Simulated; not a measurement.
# Pb2, r2SCAN: a self-consistent calculation at fixed positions

Program: an electronic-structure code (development build), plane waves with its own PAW datasets. The cell is a known structure type with other elements put in, at an estimated volume. It was generated, and needn't be a real material.

## Input

Lengths are in Å, energies in eV and positions fractional. Keys for the starting density, mixing and convergence are left out.

```yaml
crystal:
  lattice:
    - [2.233376, 3.86832, 0.0]
    - [-2.233376, 3.86832, 0.0]
    - [-2.233376, 1.289437, 3.88262]
  atoms:
    - { symbol: Pb, position: [0.23391, 0.53218, 0.70173] }
    - { symbol: Pb, position: [0.76609, 0.46782, 0.29827] }
kpoints:
  mp_grid: { grid: [5, 6, 5], shift: [0.0, 0.5, 0.5] }
magnetization:
  spin_polarized: false
scf:
  occupations: { method: fermi_dirac }
  lower_state_search: "off"
hamiltonian:
  pseudopotentials: { kind: paw }
  xc: r2scan
basis:
  ecutwfc: 500
```

## Result

- Free energy: -23841.2492 eV per cell, -11920.6246 eV per atom (its zero depends on the PAW datasets)
- Energy extrapolated to zero smearing: -23841.2223 eV per cell
- Valence electrons: 28
- k-points at the start of the run: 75
- Spin: not polarised

Electrons near each atom are the smooth valence density's integral over a sphere (radii in Å: Pb 1.40). The spheres may overlap, only waves up to 11 Å⁻¹ are summed, and the values aren't ionic charges.

| Atom | Electrons |
|---|---|
| Pb 1 | 12.02 |
| Pb 2 | 12.02 |

Long-wave Fourier components of the smooth valence density, as its integral over the cell times exp(-iG·r), in electrons:

| h k l | d, Å | Re | Im |
|---|---|---|---|
| 0 0 1 | 3.883 | -5.57 | 0.00 |
| 0 1 1 | 3.671 | 1.81 | 0.00 |
| 1 0 0 | 3.671 | 1.81 | 0.00 |
| 1 1 0 | 3.671 | 1.81 | 0.00 |
| 1 1 1 | 3.222 | -15.7 | 0.00 |
| 0 1 0 | 3.222 | -15.7 | 0.00 |
| 1 0 -1 | 3.222 | -15.7 | 0.00 |
| 0 1 2 | 2.326 | 9.99 | 0.00 |
| 1 0 1 | 2.326 | 10.0 | 0.00 |
| 1 1 -1 | 2.326 | 10.0 | 0.00 |
| 1 -1 -1 | 2.233 | 10.2 | 0.00 |
| 1 2 1 | 2.233 | 10.2 | 0.00 |
| 2 1 0 | 2.233 | 10.2 | 0.00 |
| 1 1 2 | 1.996 | 4.15 | 0.00 |

This state isn't known to be the ground state.
